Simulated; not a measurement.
# Pt2Ba2, PBE: a self-consistent calculation at fixed positions

Program: an electronic-structure code (development build), plane waves with its own PAW datasets. The cell matches entry 4113101 of the Crystallography Open Database, at 0.979 times its volume per atom.

## Input

Lengths are in Å, energies in eV and positions fractional. Keys for the starting density, mixing and convergence are left out.

```yaml
crystal:
  lattice:
    - [2.510345, 4.348045, 0.0]
    - [-2.510345, 4.348045, 0.0]
    - [0.0, 0.0, 5.381084]
  atoms:
    - { symbol: Pt, position: [0.0, 0.0, 0.0] }
    - { symbol: Pt, position: [0.0, 0.0, 0.5] }
    - { symbol: Ba, position: [0.3333, 0.3334, 0.25] }
    - { symbol: Ba, position: [0.6666, 0.6667, 0.75] }
kpoints:
  mp_grid: { grid: [4, 4, 4], shift: [0.0, 0.0, 0.5] }
magnetization:
  spin_polarized: false
scf:
  occupations: { method: fermi_dirac }
  lower_state_search: "off"
hamiltonian:
  pseudopotentials: { kind: paw }
  xc: pbe
basis:
  ecutwfc: 420
```

## Result

- Free energy: -36948.2704 eV per cell, -9237.0676 eV per atom (its zero depends on the PAW datasets)
- Energy extrapolated to zero smearing: -36948.2404 eV per cell
- Valence electrons: 56
- k-points at the start of the run: 14
- Spin: not polarised

Electrons near each atom are the smooth valence density's integral over a sphere (radii in Å: Pt 1.40, Ba 1.40). The spheres may overlap, only waves up to 11 Å⁻¹ are summed, and the values aren't ionic charges.

| Atom | Electrons |
|---|---|
| Pt 1 | 17.01 |
| Pt 2 | 17.01 |
| Ba 3 | 7.43 |
| Ba 4 | 7.43 |

Long-wave Fourier components of the smooth valence density, as its integral over the cell times exp(-iG·r), in electrons:

| h k l | d, Å | Re | Im |
|---|---|---|---|
| 0 1 0 | 4.348 | 22.6 | 0.00 |
| 1 0 0 | 4.348 | 22.6 | 0.00 |
| 1 1 0 | 4.348 | 22.6 | 0.00 |
| 0 1 1 | 3.382 | -7.26 | 0.00 |
| 0 1 -1 | 3.382 | 7.26 | 0.00 |
| 1 0 1 | 3.382 | -7.26 | 0.00 |
| 1 0 -1 | 3.382 | 7.26 | 0.00 |
| 1 1 1 | 3.382 | 7.27 | 0.00 |
| 1 1 -1 | 3.382 | -7.27 | 0.00 |
| 0 0 2 | 2.691 | 13.9 | 0.00 |
| 1 -1 0 | 2.510 | 22.3 | 0.00 |
| 1 2 0 | 2.510 | 22.3 | 0.00 |
| 2 1 0 | 2.510 | 22.3 | 0.00 |
| 0 1 2 | 2.288 | 17.6 | 0.00 |

This state isn't known to be the ground state.
